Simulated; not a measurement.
# P4Mg2Si2, r2SCAN: a self-consistent calculation at fixed positions

Program: an electronic-structure code (development build), plane waves with its own PAW datasets. The cell is disordered. It was generated, and needn't be a real material.

## Input

Lengths are in Å, energies in eV and positions fractional. Keys for the starting density, mixing and convergence are left out.

```yaml
crystal:
  lattice:
    - [6.494645, -1.318765, 0.272503]
    - [0.392083, 6.315324, 0.238471]
    - [0.472139, -0.330936, 4.530686]
  atoms:
    - { symbol: P, position: [0.544978, 0.267829, 0.293023] }
    - { symbol: P, position: [0.124761, 0.783364, 0.509085] }
    - { symbol: P, position: [0.624576, 0.79815, 0.521331] }
    - { symbol: P, position: [0.77781, 0.582186, 0.934558] }
    - { symbol: Mg, position: [0.908681, 0.047075, 0.041717] }
    - { symbol: Mg, position: [0.313189, 0.55139, 0.973266] }
    - { symbol: Si, position: [0.060739, 0.339797, 0.520521] }
    - { symbol: Si, position: [0.366843, 0.070557, 0.825609] }
kpoints:
  mp_grid: { grid: [3, 3, 4], shift: [0.5, 0.0, 0.0] }
magnetization:
  spin_polarized: false
scf:
  occupations: { method: fermi_dirac }
  lower_state_search: "off"
hamiltonian:
  pseudopotentials: { kind: paw }
  xc: r2scan
basis:
  ecutwfc: 500
```

## Result

- Free energy: -8162.3773 eV per cell, -1020.2972 eV per atom (its zero depends on the PAW datasets)
- Energy extrapolated to zero smearing: -8162.3113 eV per cell
- Valence electrons: 48
- k-points at the start of the run: 19
- Spin: not polarised

Electrons near each atom are the smooth valence density's integral over a sphere (radii in Å: P 1.39, Mg 1.40, Si 1.40). The spheres may overlap, only waves up to 11 Å⁻¹ are summed, and the values aren't ionic charges.

| Atom | Electrons |
|---|---|
| P 1 | 4.08 |
| P 2 | 4.06 |
| P 3 | 4.01 |
| P 4 | 4.02 |
| Mg 5 | 8.61 |
| Mg 6 | 8.62 |
| Si 7 | 2.80 |
| Si 8 | 2.81 |

Long-wave Fourier components of the smooth valence density, as the integral over the cell of the density times exp(-iG·r), in electrons:

| h k l | d, Å | Re | Im |
|---|---|---|---|
| 1 0 0 | 6.493 | 1.67 | -1.67 |
| 0 1 0 | 6.273 | -0.73 | 2.09 |
| 1 -1 0 | 4.846 | 5.14 | 8.43 |
| 0 0 1 | 4.511 | 10.5 | 0.25 |
| 1 1 0 | 4.238 | 8.53 | 6.92 |
| 1 0 1 | 4.005 | 5.42 | -1.13 |
| 0 1 -1 | 3.675 | 1.85 | 0.65 |
| 0 1 1 | 3.650 | -5.17 | -4.11 |
| 1 -1 1 | 3.520 | 6.10 | 8.40 |
| 1 0 -1 | 3.463 | -0.39 | -0.33 |
| 1 1 1 | 3.247 | 13.1 | 2.14 |
| 2 0 0 | 3.246 | -1.52 | 7.60 |
| 0 2 0 | 3.136 | 7.60 | -7.42 |
| 1 -1 -1 | 3.119 | 6.04 | 10.2 |

This state isn't known to be the ground state.
